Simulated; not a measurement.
# Cu4W4O16, a composed functional: a self-consistent calculation at fixed positions

Program: an electronic-structure code (development build), plane waves with its own PAW datasets. The cell is disordered. It was generated, and needn't be a real material.

## Input

Lengths are in Å, energies in eV and positions fractional. Keys for the starting density, mixing and convergence are left out.

```yaml
crystal:
  lattice:
    - [7.287059, -0.857055, 0.576557]
    - [-1.158196, 5.598111, 0.898049]
    - [1.268517, 0.105781, 6.696059]
  atoms:
    - { symbol: Cu, position: [0.512628, 0.698002, 0.626073] }
    - { symbol: Cu, position: [0.822638, 0.09427, 0.036969] }
    - { symbol: Cu, position: [0.768737, 0.186847, 0.413239] }
    - { symbol: Cu, position: [0.363572, 0.806174, 0.331635] }
    - { symbol: W, position: [0.117296, 0.087219, 0.675255] }
    - { symbol: W, position: [0.092708, 0.559975, 0.793017] }
    - { symbol: W, position: [0.380356, 0.965436, 0.915591] }
    - { symbol: W, position: [0.015105, 0.888261, 0.285249] }
    - { symbol: O, position: [0.672846, 0.539055, 0.997874] }
    - { symbol: O, position: [0.734341, 0.529468, 0.496254] }
    - { symbol: O, position: [0.228445, 0.352637, 0.042811] }
    - { symbol: O, position: [0.474921, 0.404883, 0.887028] }
    - { symbol: O, position: [0.811935, 0.897299, 0.618902] }
    - { symbol: O, position: [0.716172, 0.70426, 0.19514] }
    - { symbol: O, position: [0.593502, 0.385126, 0.28673] }
    - { symbol: O, position: [0.161628, 0.496948, 0.248686] }
    - { symbol: O, position: [0.959789, 0.512637, 0.16098] }
    - { symbol: O, position: [0.440465, 0.051338, 0.545631] }
    - { symbol: O, position: [0.546618, 0.179609, 0.127667] }
    - { symbol: O, position: [0.988163, 0.493672, 0.486943] }
    - { symbol: O, position: [0.780397, 0.533963, 0.736476] }
    - { symbol: O, position: [0.39214, 0.433393, 0.453556] }
    - { symbol: O, position: [0.837, 0.229074, 0.706911] }
    - { symbol: O, position: [0.666233, 0.825806, 0.882726] }
kpoints:
  mp_grid: { grid: [3, 4, 3], shift: [0.5, 0.0, 0.0] }
magnetization:
  spin_polarized: false
scf:
  occupations: { method: fermi_dirac }
  lower_state_search: "off"
hamiltonian:
  pseudopotentials: { kind: paw }
  xc: { exchange: b88, correlation: none }
basis:
  ecutwfc: 420
```

## Result

- Free energy: -76495.8553 eV per cell, -3187.3273 eV per atom (its zero depends on the PAW datasets)
- Energy extrapolated to zero smearing: -76495.5720 eV per cell
- Valence electrons: 228
- k-points at the start of the run: 19
- Spin: not polarised

Electrons near each atom are the smooth valence density's integral over a sphere (radii in Å: Cu 1.40, W 1.40, O 0.95). The spheres may overlap, only waves up to 11 Å⁻¹ are summed, and the values aren't ionic charges.

| Atom | Electrons |
|---|---|
| Cu 1 | 18.52 |
| Cu 2 | 18.50 |
| Cu 3 | 18.52 |
| Cu 4 | 18.37 |
| W 5 | 11.91 |
| W 6 | 11.94 |
| W 7 | 11.88 |
| W 8 | 11.84 |
| O 9 | 5.37 |
| O 10 | 5.48 |
| O 11 | 5.37 |
| O 12 | 5.41 |
| O 13 | 5.52 |
| O 14 | 5.45 |
| O 15 | 5.37 |
| O 16 | 5.38 |
| O 17 | 5.46 |
| O 18 | 5.50 |
| O 19 | 5.49 |
| O 20 | 5.49 |
| O 21 | 5.43 |
| O 22 | 5.43 |
| O 23 | 5.48 |
| O 24 | 5.46 |

Long-wave Fourier components of the smooth valence density, as its integral over the cell times exp(-iG·r), in electrons:

| h k l | d, Å | Re | Im |
|---|---|---|---|
| 1 0 0 | 6.666 | -8.96 | 23.6 |
| 0 0 1 | 6.413 | -14.8 | -4.60 |
| 1 0 1 | 5.584 | 10.1 | -2.40 |
| 0 1 0 | 5.381 | 4.69 | 6.51 |
| 1 -1 0 | 5.151 | -20.0 | 22.6 |
| 0 1 1 | 4.673 | 2.54 | -16.0 |
| 1 -1 1 | 4.072 | 0.81 | 15.9 |
| 1 0 -1 | 4.030 | 4.85 | 3.81 |
| 1 -1 -1 | 3.962 | 12.9 | -20.8 |
| 0 1 -1 | 3.729 | 10.0 | -6.22 |
| 1 1 1 | 3.704 | 4.07 | 0.40 |
| 1 1 0 | 3.618 | 21.5 | -16.0 |
| 2 0 1 | 3.433 | 2.90 | 5.16 |
| 2 -1 0 | 3.413 | -12.9 | 6.64 |

This state isn't known to be the ground state.
